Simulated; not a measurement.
# Yb2Ni2Al4, a composed functional: a self-consistent calculation at fixed positions

Program: an electronic-structure code (development build), plane waves with its own PAW datasets. The cell is disordered. It was generated, and needn't be a real material.

## Input

Lengths are in Å, energies in eV and positions fractional. Keys for the starting density, mixing and convergence are left out.

```yaml
crystal:
  lattice:
    - [5.252667, -0.249147, 0.055871]
    - [0.474992, 4.462586, -0.480884]
    - [-1.343861, 0.49964, 5.917869]
  atoms:
    - { symbol: Yb, position: [0.328005, 0.638865, 0.785425] }
    - { symbol: Yb, position: [0.98375, 0.185006, 0.408875] }
    - { symbol: Ni, position: [0.567931, 0.601382, 0.414793] }
    - { symbol: Ni, position: [0.778651, 0.970186, 0.952081] }
    - { symbol: Al, position: [0.840626, 0.434598, 0.795716] }
    - { symbol: Al, position: [0.477825, 0.044054, 0.199476] }
    - { symbol: Al, position: [0.514904, 0.115879, 0.596094] }
    - { symbol: Al, position: [0.109071, 0.642423, 0.164137] }
kpoints:
  mp_grid: { grid: [4, 4, 3], shift: [0.5, 0.0, 0.5] }
magnetization:
  spin_polarized: false
scf:
  occupations: { method: fermi_dirac, width: 0.0289 }
  lower_state_search: standard
hamiltonian:
  pseudopotentials: { kind: paw }
  xc: { exchange: r2scan, correlation: pbesol }
basis:
  ecutwfc: 500
```

## Result

- Free energy: -41503.1784 eV per cell, -5187.8973 eV per atom (its zero depends on the PAW datasets)
- Energy extrapolated to zero smearing: -41503.1731 eV per cell
- Valence electrons: 96
- k-points at the start of the run: 24
- Spin: not polarised

Electrons near each atom are the smooth valence density's integral over a sphere (radii in Å: Yb 1.40, Ni 1.38, Al 1.40). The spheres may overlap, only waves up to 11 Å⁻¹ are summed, and the values aren't ionic charges.

| Atom | Electrons |
|---|---|
| Yb 1 | 22.24 |
| Yb 2 | 22.25 |
| Ni 3 | 17.72 |
| Ni 4 | 17.83 |
| Al 5 | 2.48 |
| Al 6 | 2.31 |
| Al 7 | 2.63 |
| Al 8 | 2.29 |

Long-wave Fourier components of the smooth valence density, as its integral over the cell times exp(-iG·r), in electrons:

| h k l | d, Å | Re | Im |
|---|---|---|---|
| 0 0 1 | 5.944 | -11.1 | 5.19 |
| 1 0 0 | 5.131 | -2.30 | 6.97 |
| 0 1 0 | 4.503 | -1.76 | 8.45 |
| 1 0 -1 | 4.369 | -16.4 | 14.5 |
| 0 1 -1 | 3.650 | 32.4 | 18.8 |
| 0 1 1 | 3.532 | -2.88 | 7.14 |
| 1 0 1 | 3.531 | 12.1 | -6.79 |
| 1 1 0 | 3.469 | 31.3 | -9.24 |
| 1 -1 0 | 3.306 | 15.1 | 47.7 |
| 1 1 -1 | 3.246 | 11.8 | 28.9 |
| 1 -1 -1 | 3.037 | -4.02 | 13.9 |
| 0 0 2 | 2.972 | 8.88 | 40.6 |
| 1 0 -2 | 2.847 | 17.3 | 24.2 |
| 1 1 1 | 2.797 | -28.3 | 42.2 |

This state isn't known to be the ground state.
